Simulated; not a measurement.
# Eu2As2Mn2F2, r2SCAN +U: a self-consistent calculation at fixed positions

Program: an electronic-structure code (development build), plane waves with its own PAW datasets. The cell is strained, with displaced atoms. It was generated, and needn't be a real material.

## Input

Lengths are in Å, energies in eV and positions fractional. Keys for the starting density, mixing and convergence are left out.

```yaml
crystal:
  lattice:
    - [4.20943, -0.012307, 0.006931]
    - [-0.012307, 4.307399, -0.107777]
    - [0.015272, -0.237496, 9.476314]
  atoms:
    - { symbol: Eu, position: [0.50529, 0.990337, 0.330694] }
    - { symbol: Eu, position: [0.99814, 0.524161, 0.651221] }
    - { symbol: As, position: [0.002223, 0.542131, 0.166641] }
    - { symbol: As, position: [0.516483, 0.953203, 0.834254] }
    - { symbol: Mn, position: [0.994721, 0.005024, 0.998526] }
    - { symbol: Mn, position: [0.501632, 0.456993, 0.991853] }
    - { symbol: F, position: [0.516293, 0.521075, 0.512123] }
    - { symbol: F, position: [0.999494, 0.976754, 0.493487] }
kpoints:
  mp_grid: { grid: [4, 4, 2], shift: [0.0, 0.5, 0.5] }
magnetization:
  spin_polarized: true
scf:
  occupations: { method: fermi_dirac }
hamiltonian:
  pseudopotentials: { kind: paw }
  xc: r2scan
  hubbard:
    projectors: all-electron-ortho-atomic
    sites:
      - { species: Eu, l: f, u_eff: 5.86 }
      - { species: Mn, l: d, u_eff: 1.56 }
total_charge: -2
basis:
  ecutwfc: 500
```

## Result

- Free energy: -36704.6681 eV per cell, -4588.0835 eV per atom (its zero depends on the PAW datasets)
- Energy extrapolated to zero smearing: -36704.6402 eV per cell
- Valence electrons: 110
- k-points at the start of the run: 16
- Spin: collinear
- Total spin moment of the cell: about -6.0 μB

Electrons near each atom are the smooth valence density's integral over a sphere (radii in Å: Eu 1.40, As 1.40, Mn 1.40, F 0.96). The spheres may overlap, only waves up to 11 Å⁻¹ are summed, and the values aren't ionic charges. The spin moments are the program's own, from other spheres that don't overlap.

| Atom | Electrons | Spin moment, μB |
|---|---|---|
| Eu 1 | 14.91 | -6.89 |
| Eu 2 | 14.92 | -6.81 |
| As 3 | 14.31 | 0.05 |
| As 4 | 14.36 | 0.03 |
| Mn 5 | 14.21 | 3.98 |
| Mn 6 | 14.20 | 4.00 |
| F 7 | 6.75 | 0.01 |
| F 8 | 6.75 | 0.01 |

Long-wave Fourier components of the smooth valence density, as its integral over the cell times exp(-iG·r), in electrons:

| h k l | d, Å | Re | Im |
|---|---|---|---|
| 0 0 1 | 9.467 | 12.7 | 0.11 |
| 0 0 2 | 4.734 | 14.2 | -0.12 |
| 0 1 0 | 4.303 | 0.46 | 7.52 |
| 1 0 0 | 4.209 | 0.10 | 2.85 |
| 0 1 -1 | 3.994 | 2.53 | -1.90 |
| 1 0 1 | 3.851 | -2.21 | -1.42 |
| 0 1 1 | 3.846 | 0.55 | -4.87 |
| 1 0 -1 | 3.842 | -0.18 | 1.66 |
| 0 1 -2 | 3.267 | -2.58 | -42.4 |
| 0 0 3 | 3.156 | 9.14 | 6.17 |
| 1 0 2 | 3.150 | 0.92 | -35.5 |
| 1 0 -2 | 3.141 | 3.24 | 36.2 |
| 0 1 2 | 3.108 | -0.47 | 30.3 |
| 1 -1 0 | 3.018 | -7.52 | -2.10 |

This state isn't known to be the ground state.
